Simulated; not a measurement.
# LiSe2Cu2, r2SCAN: a self-consistent calculation at fixed positions

Program: an electronic-structure code (development build), plane waves with its own PAW datasets. The cell is a known structure type with other elements put in, then strained and with its atoms displaced. It was generated, and needn't be a real material.

## Input

Lengths are in Å, energies in eV and positions fractional. Keys for the starting density, mixing and convergence are left out.

```yaml
crystal:
  lattice:
    - [0.02386, 3.641008, 0.006131]
    - [3.711231, 0.02386, -0.097344]
    - [2.026398, 1.82243, -6.165272]
  atoms:
    - { symbol: Li, position: [0.989454, 0.918406, 0.007509] }
    - { symbol: Se, position: [0.408709, 0.361728, 0.277228] }
    - { symbol: Se, position: [0.634538, 0.524439, 0.759496] }
    - { symbol: Cu, position: [0.766687, 0.244727, 0.503981] }
    - { symbol: Cu, position: [0.248753, 0.796163, 0.507204] }
kpoints:
  mp_grid: { grid: [5, 5, 3], shift: [0.5, 0.0, 0.0] }
magnetization:
  spin_polarized: false
scf:
  occupations: { method: fermi_dirac }
  lower_state_search: "off"
hamiltonian:
  pseudopotentials: { kind: paw }
  xc: r2scan
basis:
  ecutwfc: 500
```

## Result

- Free energy: -24425.4793 eV per cell, -4885.0959 eV per atom (its zero depends on the PAW datasets)
- Energy extrapolated to zero smearing: -24425.4436 eV per cell
- Valence electrons: 73
- k-points at the start of the run: 38
- Spin: not polarised

Electrons near each atom are the smooth valence density's integral over a sphere (radii in Å: Li 1.40, Se 1.40, Cu 1.40). The spheres may overlap, only waves up to 11 Å⁻¹ are summed, and the values aren't ionic charges.

| Atom | Electrons |
|---|---|
| Li 1 | 2.36 |
| Se 2 | 15.49 |
| Se 3 | 15.29 |
| Cu 4 | 19.17 |
| Cu 5 | 19.07 |

Long-wave Fourier components of the smooth valence density, as its integral over the cell times exp(-iG·r), in electrons:

| h k l | d, Å | Re | Im |
|---|---|---|---|
| 0 0 1 | 6.113 | -34.4 | 1.33 |
| 0 1 1 | 3.600 | -13.9 | -0.80 |
| 0 1 0 | 3.497 | -12.9 | -6.98 |
| 1 0 0 | 3.493 | -14.3 | 2.53 |
| 1 0 1 | 3.486 | -13.6 | 3.76 |
| 0 0 2 | 3.057 | 9.70 | 2.83 |
| 0 1 2 | 2.817 | 25.7 | 2.14 |
| 1 0 -1 | 2.720 | 13.9 | -0.06 |
| 1 0 2 | 2.710 | 18.3 | -6.16 |
| 0 1 -1 | 2.674 | 6.81 | 6.19 |
| 1 1 1 | 2.615 | -6.96 | 8.51 |
| 1 -1 0 | 2.581 | -7.93 | -12.0 |
| 1 1 2 | 2.434 | 18.3 | -5.53 |
| 1 -1 -1 | 2.412 | 22.3 | 4.06 |

This state isn't known to be the ground state.
